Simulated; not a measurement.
# Rb3Cl6Tm, r2SCAN +U: a self-consistent calculation at fixed positions

Program: an electronic-structure code (development build), plane waves with its own PAW datasets. The cell is a known structure type with other elements put in, at an estimated volume. It was generated, and needn't be a real material.

## Input

Lengths are in Å, energies in eV and positions fractional. Keys for the starting density, mixing and convergence are left out.

```yaml
crystal:
  lattice:
    - [0.0, 5.41800083, 5.41800083]
    - [5.41800083, 0.0, 5.41800083]
    - [5.41800083, 5.41800083, 0.0]
  atoms:
    - { symbol: Rb, position: [0.25, 0.25, 0.25], spin: 0.0 }
    - { symbol: Rb, position: [0.75, 0.75, 0.75], spin: 0.0 }
    - { symbol: Rb, position: [0.5, 0.5, 0.5], spin: 0.0 }
    - { symbol: Cl, position: [0.2299, 0.7701, 0.7701], spin: 0.0 }
    - { symbol: Cl, position: [0.7701, 0.2299, 0.7701], spin: 0.0 }
    - { symbol: Cl, position: [0.7701, 0.2299, 0.2299], spin: 0.0 }
    - { symbol: Cl, position: [0.2299, 0.7701, 0.2299], spin: 0.0 }
    - { symbol: Cl, position: [0.7701, 0.7701, 0.2299], spin: 0.0 }
    - { symbol: Cl, position: [0.2299, 0.2299, 0.7701], spin: 0.0 }
    - { symbol: Tm, position: [0.0, 0.0, 0.0], spin: 2.0 }
kpoints:
  mp_grid: { grid: [3, 3, 3], shift: [0.0, 0.0, 0.0] }
magnetization:
  spin_polarized: true
scf:
  occupations: { method: cold, width: 0.2126 }
hamiltonian:
  pseudopotentials: { kind: paw }
  xc: r2scan
  hubbard:
    projectors: all-electron-ortho-atomic
    sites: [{ species: Tm, l: f, u_eff: 2.84 }]
basis:
  ecutwfc: 500
```

## Result

- Free energy: -29280.8324 eV per cell, -2928.0832 eV per atom (its zero depends on the PAW datasets)
- Energy extrapolated to zero smearing: -29280.8324 eV per cell
- Valence electrons: 92
- k-points at the start of the run: 14 (the crystal's symmetry wasn't imposed)
- Spin: collinear
- Total spin moment of the cell: about 2.0 μB

Electrons near each atom are the smooth valence density's integral over a sphere (radii in Å: Rb 1.40, Cl 1.28, Tm 1.40). The spheres may overlap, only waves up to 11 Å⁻¹ are summed, and the values aren't ionic charges. The spin moments are the program's own, from other spheres that don't overlap.

| Atom | Electrons | Spin moment, μB |
|---|---|---|
| Rb 1 | 7.40 | 0.00 |
| Rb 2 | 7.40 | 0.00 |
| Rb 3 | 7.57 | 0.00 |
| Cl 4 | 6.31 | 0.00 |
| Cl 5 | 6.30 | 0.00 |
| Cl 6 | 6.31 | 0.00 |
| Cl 7 | 6.30 | 0.00 |
| Cl 8 | 6.30 | 0.00 |
| Cl 9 | 6.30 | 0.00 |
| Tm 10 | 20.93 | 1.97 |

Eigenvalues of the Hubbard occupation matrices (spin up; spin down):

- Tm 10 4f: 1.00 1.00 1.00 1.00 1.00 1.00 1.00; 0.03 0.03 1.00 1.00 1.00 1.00 1.00

Long-wave Fourier components of the smooth valence density, as the integral over the cell of the density times exp(-iG·r), in electrons:

| h k l | d, Å | Re | Im |
|---|---|---|---|
| 0 0 1 | 6.256 | 17.8 | 0.00 |
| 0 1 0 | 6.256 | 17.8 | 0.00 |
| 1 0 0 | 6.256 | 17.8 | 0.00 |
| 1 1 1 | 6.256 | 17.8 | 0.00 |
| 0 1 1 | 5.418 | 25.1 | 0.00 |
| 1 0 1 | 5.418 | 25.1 | 0.00 |
| 1 1 0 | 5.418 | 25.1 | 0.00 |
| 0 1 -1 | 3.831 | 24.9 | 0.00 |
| 1 0 -1 | 3.831 | 24.9 | 0.00 |
| 1 1 2 | 3.831 | 24.9 | 0.00 |
| 1 -1 0 | 3.831 | 24.9 | 0.00 |
| 1 2 1 | 3.831 | 24.9 | 0.00 |
| 2 1 1 | 3.831 | 24.9 | 0.00 |
| 0 1 2 | 3.267 | 10.7 | 0.00 |

This state isn't known to be the ground state. An open f shell has many self-consistent states, and a run often ends in a higher one.
